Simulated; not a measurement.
# Li4SnCu2, r2SCAN with spin-orbit coupling: a self-consistent calculation at fixed positions

Program: an electronic-structure code (development build), plane waves with its own PAW datasets. The cell is a crystal's, with a point defect. It was generated, and needn't be a real material.

## Input

Lengths are in Å, energies in eV and positions fractional. Keys for the starting density, mixing and convergence are left out.

```yaml
crystal:
  lattice:
    - [-3.108277, 6.602004, 3.144914]
    - [3.000142, -0.044575, 3.125929]
    - [3.073199, 3.342279, -0.117632]
  atoms:
    - { symbol: Li, position: [0.24983, 0.721855, 0.489014] }
    - { symbol: Li, position: [0.766612, 0.347537, 0.422073] }
    - { symbol: Sn, position: [0.48974, 0.555069, 0.007124] }
    - { symbol: Cu, position: [0.341936, 0.138364, 0.75845] }
    - { symbol: Cu, position: [0.854281, 0.602106, 0.82029] }
    - { symbol: Li, position: [0.142703, 0.418423, 0.200387] }
    - { symbol: Li, position: [0.614617, 0.845036, 0.297047] }
kpoints:
  mp_grid: { grid: [3, 5, 5], shift: [0.5, 0.0, 0.0] }
magnetization:
  noncollinear: true
  spin_orbit: true
scf:
  occupations: { method: fermi_dirac }
hamiltonian:
  pseudopotentials: { kind: paw_fr }
  xc: r2scan
basis:
  ecutwfc: 500
```

## Result

- Free energy: -20107.1845 eV per cell, -2872.4549 eV per atom (its zero depends on the PAW datasets)
- Energy extrapolated to zero smearing: -20107.1472 eV per cell
- Valence electrons: 64
- k-points at the start of the run: 38
- Spin: spinor wavefunctions, with every site's spin moment under 0.01 μB

Electrons near each atom are the smooth valence density's integral over a sphere (radii in Å: Li 1.40, Sn 1.40, Cu 1.40). The spheres may overlap, only waves up to 11 Å⁻¹ are summed, and the values aren't ionic charges.

| Atom | Electrons |
|---|---|
| Li 1 | 2.73 |
| Li 2 | 2.67 |
| Sn 3 | 12.36 |
| Cu 4 | 18.32 |
| Cu 5 | 18.24 |
| Li 6 | 2.61 |
| Li 7 | 2.75 |

Long-wave Fourier components of the smooth valence density, as its integral over the cell times exp(-iG·r), in electrons:

| h k l | d, Å | Re | Im |
|---|---|---|---|
| 1 0 0 | 7.375 | -11.5 | -2.01 |
| 1 0 1 | 4.028 | -3.03 | 4.25 |
| 0 1 0 | 3.830 | -14.0 | 1.77 |
| 0 0 1 | 3.781 | 13.7 | 24.9 |
| 2 0 0 | 3.688 | -5.11 | 27.4 |
| 0 1 1 | 3.687 | -9.63 | 5.60 |
| 1 -1 0 | 3.662 | 9.25 | -23.7 |
| 1 1 1 | 3.599 | 3.75 | -30.2 |
| 2 0 1 | 3.331 | -20.3 | -1.03 |
| 1 1 0 | 3.186 | -21.3 | -9.00 |
| 1 -1 -1 | 3.062 | -19.8 | -7.89 |
| 1 0 -1 | 2.949 | -6.15 | 2.64 |
| 2 1 1 | 2.916 | -11.1 | -1.77 |
| 2 -1 0 | 2.914 | -8.61 | -8.25 |

This state isn't known to be the ground state.
